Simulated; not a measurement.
# Mn2AuO3, r2SCAN: a self-consistent calculation at fixed positions

Program: an electronic-structure code (development build), plane waves with its own PAW datasets. The cell is a known structure type with other elements put in, at an estimated volume. It was generated, and needn't be a real material.

## Input

Lengths are in Å, energies in eV and positions fractional. Keys for the starting density, mixing and convergence are left out.

```yaml
crystal:
  lattice:
    - [0.0, 0.0, 3.2504654]
    - [0.0, -3.45704102, 0.0]
    - [5.64946504, 1.72852001, -1.6252327]
  atoms:
    - { symbol: Mn, position: [0.3539, 0.3539, 0.7078] }
    - { symbol: Mn, position: [0.6461, 0.6461, 0.2922] }
    - { symbol: Au, position: [0.0, 0.0, 0.0] }
    - { symbol: O, position: [0.0, 0.5, 0.0] }
    - { symbol: O, position: [0.1519, 0.1519, 0.3038] }
    - { symbol: O, position: [0.8481, 0.8481, 0.6962] }
kpoints:
  mp_grid: { grid: [6, 5, 3], shift: [0.5, 0.0, 0.0] }
magnetization:
  spin_polarized: false
scf:
  occupations: { method: fermi_dirac, width: 0.0484 }
  lower_state_search: "off"
hamiltonian:
  pseudopotentials: { kind: paw }
  xc: r2scan
basis:
  ecutwfc: 500
```

## Result

- Free energy: -22660.1642 eV per cell, -3776.6940 eV per atom (its zero depends on the PAW datasets)
- Energy extrapolated to zero smearing: -22660.1351 eV per cell
- Valence electrons: 67
- k-points at the start of the run: 45
- Spin: not polarised

Electrons near each atom are the smooth valence density's integral over a sphere (radii in Å: Mn 1.40, Au 1.40, O 0.95). The spheres may overlap, only waves up to 11 Å⁻¹ are summed, and the values aren't ionic charges.

| Atom | Electrons |
|---|---|
| Mn 1 | 14.14 |
| Mn 2 | 14.14 |
| Au 3 | 20.64 |
| O 4 | 6.22 |
| O 5 | 5.93 |
| O 6 | 5.93 |

Long-wave Fourier components of the smooth valence density, as its integral over the cell times exp(-iG·r), in electrons:

| h k l | d, Å | Re | Im |
|---|---|---|---|
| 0 0 1 | 5.649 | 11.1 | 0.00 |
| 0 1 0 | 3.306 | -0.02 | 0.00 |
| 0 1 -1 | 3.306 | -0.02 | 0.00 |
| 1 0 0 | 3.124 | 8.69 | 0.00 |
| 1 0 -1 | 3.124 | 8.69 | 0.00 |
| 0 0 2 | 2.825 | -8.71 | 0.00 |
| 0 1 1 | 2.547 | 15.7 | 0.00 |
| 0 1 -2 | 2.547 | 15.7 | 0.00 |
| 1 0 1 | 2.461 | 22.8 | 0.00 |
| 1 0 -2 | 2.461 | 22.8 | 0.00 |
| 1 1 -1 | 2.368 | 30.3 | 0.00 |
| 1 -1 0 | 2.368 | 30.3 | 0.00 |
| 1 1 0 | 2.184 | -1.91 | 0.00 |
| 1 -1 -1 | 2.184 | -1.91 | 0.00 |

This state isn't known to be the ground state.
